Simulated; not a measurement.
# Fe2Ti2O6, PBE +U: a self-consistent calculation at fixed positions

Program: an electronic-structure code (development build), plane waves with its own PAW datasets. The cell matches entry 9000907 of the Crystallography Open Database, at 1.011 times its volume per atom.

## Input

Lengths are in Å, energies in eV and positions fractional. Keys for the starting density, mixing and convergence are left out.

```yaml
crystal:
  lattice:
    - [2.56315282, 1.47983437, 4.72644777]
    - [-2.56315282, 1.47983437, 4.72644777]
    - [0.0, -2.95967878, 4.72644777]
  atoms:
    - { symbol: Fe, position: [0.35605, 0.35605, 0.35605], spin: 4.0 }
    - { symbol: Fe, position: [0.64395, 0.64395, 0.64395], spin: -4.0 }
    - { symbol: Ti, position: [0.14676, 0.14676, 0.14676], spin: 1.0 }
    - { symbol: Ti, position: [0.85324, 0.85324, 0.85324], spin: -1.0 }
    - { symbol: O, position: [0.56275, 0.95115, 0.22047], spin: 0.0 }
    - { symbol: O, position: [0.22047, 0.56275, 0.95115], spin: 0.0 }
    - { symbol: O, position: [0.95115, 0.22047, 0.56275], spin: 0.0 }
    - { symbol: O, position: [0.43725, 0.04885, 0.77953], spin: 0.0 }
    - { symbol: O, position: [0.77953, 0.43725, 0.04885], spin: 0.0 }
    - { symbol: O, position: [0.04885, 0.77953, 0.43725], spin: 0.0 }
kpoints:
  mp_grid: { grid: [4, 4, 4], shift: [0.5, 0.5, 0.5] }
magnetization:
  spin_polarized: true
scf:
  occupations: { method: fermi_dirac }
hamiltonian:
  pseudopotentials: { kind: paw }
  xc: pbe
  hubbard:
    projectors: all-electron-ortho-atomic
    sites:
      - { species: Fe, l: d, u_eff: 6.22 }
      - { species: Ti, l: d, u_eff: 3.65 }
basis:
  ecutwfc: 420
```

## Result

- Free energy: -17363.1506 eV per cell, -1736.3151 eV per atom (its zero depends on the PAW datasets)
- Energy extrapolated to zero smearing: -17363.1506 eV per cell
- Valence electrons: 92
- k-points at the start of the run: 32 (the crystal's symmetry wasn't imposed)
- Spin: collinear
- Total spin moment of the cell: about 0.0 μB

Electrons near each atom are the smooth valence density's integral over a sphere (radii in Å: Fe 1.40, Ti 1.40, O 0.95). The spheres may overlap, only waves up to 11 Å⁻¹ are summed, and the values aren't ionic charges. The spin moments are the program's own, from other spheres that don't overlap.

| Atom | Electrons | Spin moment, μB |
|---|---|---|
| Fe 1 | 15.30 | 3.45 |
| Fe 2 | 15.30 | -3.45 |
| Ti 3 | 11.88 | -0.01 |
| Ti 4 | 11.88 | 0.01 |
| O 5 | 5.77 | 0.00 |
| O 6 | 5.77 | 0.00 |
| O 7 | 5.77 | 0.00 |
| O 8 | 5.77 | 0.00 |
| O 9 | 5.77 | 0.00 |
| O 10 | 5.77 | 0.00 |

Long-wave Fourier components of the smooth valence density, as its integral over the cell times exp(-iG·r), in electrons:

| h k l | d, Å | Re | Im |
|---|---|---|---|
| 1 1 1 | 4.726 | 4.17 | 0.00 |
| 0 0 1 | 4.237 | -3.23 | 0.00 |
| 0 1 0 | 4.237 | -3.26 | 0.00 |
| 1 0 0 | 4.237 | -3.23 | 0.00 |
| 0 1 1 | 3.763 | -13.6 | 0.00 |
| 1 0 1 | 3.763 | -13.5 | 0.00 |
| 1 1 0 | 3.763 | -13.6 | 0.00 |
| 1 1 2 | 2.770 | -28.2 | 0.00 |
| 1 2 1 | 2.770 | -28.4 | 0.00 |
| 2 1 1 | 2.770 | -28.3 | 0.00 |
| 1 0 -1 | 2.563 | 21.4 | 0.00 |
| 0 1 -1 | 2.563 | 21.5 | 0.00 |
| 1 -1 0 | 2.563 | 21.4 | 0.00 |
| 1 2 2 | 2.390 | 1.35 | 0.00 |

This state isn't known to be the ground state.
